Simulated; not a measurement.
# Hg8Pb16, a composed functional: a self-consistent calculation at fixed positions

Program: an electronic-structure code (development build), plane waves with its own PAW datasets. The cell is disordered. It was generated, and needn't be a real material.

## Input

Lengths are in Å, energies in eV and positions fractional. Keys for the starting density, mixing and convergence are left out.

```yaml
crystal:
  lattice:
    - [9.644059, 0.657168, -1.135251]
    - [-0.013796, 8.287091, 0.240003]
    - [-1.051553, 0.684342, 8.884611]
  atoms:
    - { symbol: Hg, position: [0.326585, 0.575002, 0.582795] }
    - { symbol: Hg, position: [0.45696, 0.109029, 0.701901] }
    - { symbol: Hg, position: [0.445966, 0.45939, 0.914509] }
    - { symbol: Hg, position: [0.129063, 0.074519, 0.831447] }
    - { symbol: Hg, position: [0.73759, 0.14339, 0.905298] }
    - { symbol: Hg, position: [0.21391, 0.727425, 0.266735] }
    - { symbol: Hg, position: [0.946231, 0.626882, 0.437344] }
    - { symbol: Hg, position: [0.540245, 0.616799, 0.308699] }
    - { symbol: Pb, position: [0.772375, 0.479417, 0.161688] }
    - { symbol: Pb, position: [0.905762, 0.283858, 0.582429] }
    - { symbol: Pb, position: [0.641803, 0.949741, 0.172075] }
    - { symbol: Pb, position: [0.118249, 0.732751, 0.736701] }
    - { symbol: Pb, position: [0.893045, 0.549619, 0.86493] }
    - { symbol: Pb, position: [0.601169, 0.757804, 0.829105] }
    - { symbol: Pb, position: [0.918258, 0.8345, 0.074574] }
    - { symbol: Pb, position: [0.626398, 0.430242, 0.652927] }
    - { symbol: Pb, position: [0.351141, 0.171721, 0.099484] }
    - { symbol: Pb, position: [0.023763, 0.229472, 0.085785] }
    - { symbol: Pb, position: [0.797826, 0.895272, 0.576354] }
    - { symbol: Pb, position: [0.611943, 0.24741, 0.35723] }
    - { symbol: Pb, position: [0.446969, 0.93677, 0.413926] }
    - { symbol: Pb, position: [0.361353, 0.810569, 0.008038] }
    - { symbol: Pb, position: [0.153437, 0.328552, 0.4128] }
    - { symbol: Pb, position: [0.056792, 0.969548, 0.424013] }
kpoints:
  mp_grid: { grid: [2, 3, 2], shift: [0.5, 0.0, 0.5] }
magnetization:
  spin_polarized: false
scf:
  occupations: { method: fermi_dirac }
  lower_state_search: "off"
hamiltonian:
  pseudopotentials: { kind: paw }
  xc: { exchange: r2scan, correlation: pbe }
basis:
  ecutwfc: 500
```

## Result

- Free energy: -301308.8063 eV per cell, -12554.5336 eV per atom (its zero depends on the PAW datasets)
- Energy extrapolated to zero smearing: -301308.6142 eV per cell
- Valence electrons: 384
- k-points at the start of the run: 6
- Spin: not polarised

Electrons near each atom are the smooth valence density's integral over a sphere (radii in Å: Hg 1.40, Pb 1.40). The spheres may overlap, only waves up to 11 Å⁻¹ are summed, and the values aren't ionic charges.

| Atom | Electrons |
|---|---|
| Hg 1 | 18.61 |
| Hg 2 | 18.54 |
| Hg 3 | 18.56 |
| Hg 4 | 18.59 |
| Hg 5 | 18.59 |
| Hg 6 | 18.61 |
| Hg 7 | 18.61 |
| Hg 8 | 18.61 |
| Pb 9 | 11.98 |
| Pb 10 | 12.01 |
| Pb 11 | 12.05 |
| Pb 12 | 12.03 |
| Pb 13 | 12.05 |
| Pb 14 | 11.99 |
| Pb 15 | 11.99 |
| Pb 16 | 12.04 |
| Pb 17 | 12.03 |
| Pb 18 | 12.02 |
| Pb 19 | 11.97 |
| Pb 20 | 12.06 |
| Pb 21 | 12.00 |
| Pb 22 | 12.05 |
| Pb 23 | 11.96 |
| Pb 24 | 12.00 |

Long-wave Fourier components of the smooth valence density, as its integral over the cell times exp(-iG·r), in electrons:

| h k l | d, Å | Re | Im |
|---|---|---|---|
| 1 0 0 | 9.442 | -15.6 | 1.35 |
| 0 0 1 | 8.674 | -6.29 | 4.94 |
| 0 1 0 | 8.212 | -1.93 | 17.0 |
| 1 0 -1 | 7.298 | -7.87 | 12.8 |
| 1 1 0 | 6.489 | 23.8 | -2.13 |
| 0 1 1 | 6.366 | 43.5 | -8.48 |
| 1 -1 0 | 5.940 | -7.68 | -10.1 |
| 1 0 1 | 5.750 | -12.2 | 5.81 |
| 0 1 -1 | 5.628 | -2.01 | -20.5 |
| 1 -1 -1 | 5.551 | 9.99 | -9.27 |
| 1 1 -1 | 5.364 | 14.4 | -23.5 |
| 1 1 1 | 5.042 | -6.72 | -8.91 |
| 2 0 0 | 4.721 | 26.7 | 1.60 |
| 2 0 -1 | 4.628 | -3.16 | 7.31 |

This state isn't known to be the ground state.
